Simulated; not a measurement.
# Ba2CuWO6, PBE: a self-consistent calculation at fixed positions

Program: an electronic-structure code (development build), plane waves with its own PAW datasets. The cell is a slab in vacuum. It was generated, and needn't be a real material.

## Input

Lengths are in Å, energies in eV and positions fractional. Keys for the starting density, mixing and convergence are left out.

```yaml
crystal:
  lattice:
    - [5.706122, 0.0, 0.0]
    - [2.852501, -5.207892, 0.0]
    - [0.0, 0.0, 15.242902]
  atoms:
    - { symbol: Ba, position: [0.494783, 0.403847, 0.277106] }
    - { symbol: Ba, position: [0.170836, 0.084543, 0.121927] }
    - { symbol: Cu, position: [0.780591, 0.799427, 0.196846] }
    - { symbol: W, position: [0.470612, 0.448792, 0.03532] }
    - { symbol: O, position: [0.965339, 0.928398, 0.278968] }
    - { symbol: O, position: [0.198938, 0.579012, 0.112382] }
    - { symbol: O, position: [0.667984, 0.552294, 0.100707] }
    - { symbol: O, position: [0.442107, 0.934763, 0.266097] }
    - { symbol: O, position: [0.017063, 0.373466, 0.271516] }
    - { symbol: O, position: [0.597874, 0.133724, 0.111968] }
kpoints:
  mp_grid: { grid: [4, 4, 1], shift: [0.0, 0.5, 0.0] }
magnetization:
  spin_polarized: false
scf:
  occupations: { method: fermi_dirac }
  lower_state_search: "off"
hamiltonian:
  pseudopotentials: { kind: paw }
  xc: pbe
basis:
  ecutwfc: 420
```

## Result

- Free energy: -32308.4498 eV per cell, -3230.8450 eV per atom (its zero depends on the PAW datasets)
- Energy extrapolated to zero smearing: -32308.2858 eV per cell
- Valence electrons: 89
- k-points at the start of the run: 8
- Spin: not polarised

Electrons near each atom are the smooth valence density's integral over a sphere (radii in Å: Ba 1.40, Cu 1.40, W 1.40, O 0.95). The spheres may overlap, only waves up to 11 Å⁻¹ are summed, and the values aren't ionic charges.

| Atom | Electrons |
|---|---|
| Ba 1 | 7.32 |
| Ba 2 | 7.40 |
| Cu 3 | 18.41 |
| W 4 | 13.00 |
| O 5 | 5.38 |
| O 6 | 5.68 |
| O 7 | 5.66 |
| O 8 | 5.42 |
| O 9 | 5.35 |
| O 10 | 5.59 |

Long-wave Fourier components of the smooth valence density, as its integral over the cell times exp(-iG·r), in electrons:

| h k l | d, Å | Re | Im |
|---|---|---|---|
| 0 0 1 | 15.243 | 35.8 | -65.6 |
| 0 0 2 | 7.622 | -23.9 | -33.9 |
| 0 1 0 | 5.208 | -4.76 | 6.82 |
| 0 0 3 | 5.081 | -7.88 | 3.96 |
| 1 0 0 | 5.005 | -10.1 | 10.2 |
| 1 1 0 | 5.004 | -3.30 | 12.2 |
| 0 1 1 | 4.928 | 0.18 | -3.23 |
| 0 1 -1 | 4.928 | -18.5 | 4.29 |
| 1 0 1 | 4.755 | 0.08 | 2.90 |
| 1 0 -1 | 4.755 | -22.5 | 1.12 |
| 1 1 1 | 4.755 | 12.2 | 17.0 |
| 1 1 -1 | 4.755 | -3.55 | -3.61 |
| 0 1 2 | 4.300 | -8.61 | -10.3 |
| 0 1 -2 | 4.300 | -21.3 | -14.2 |

This state isn't known to be the ground state.
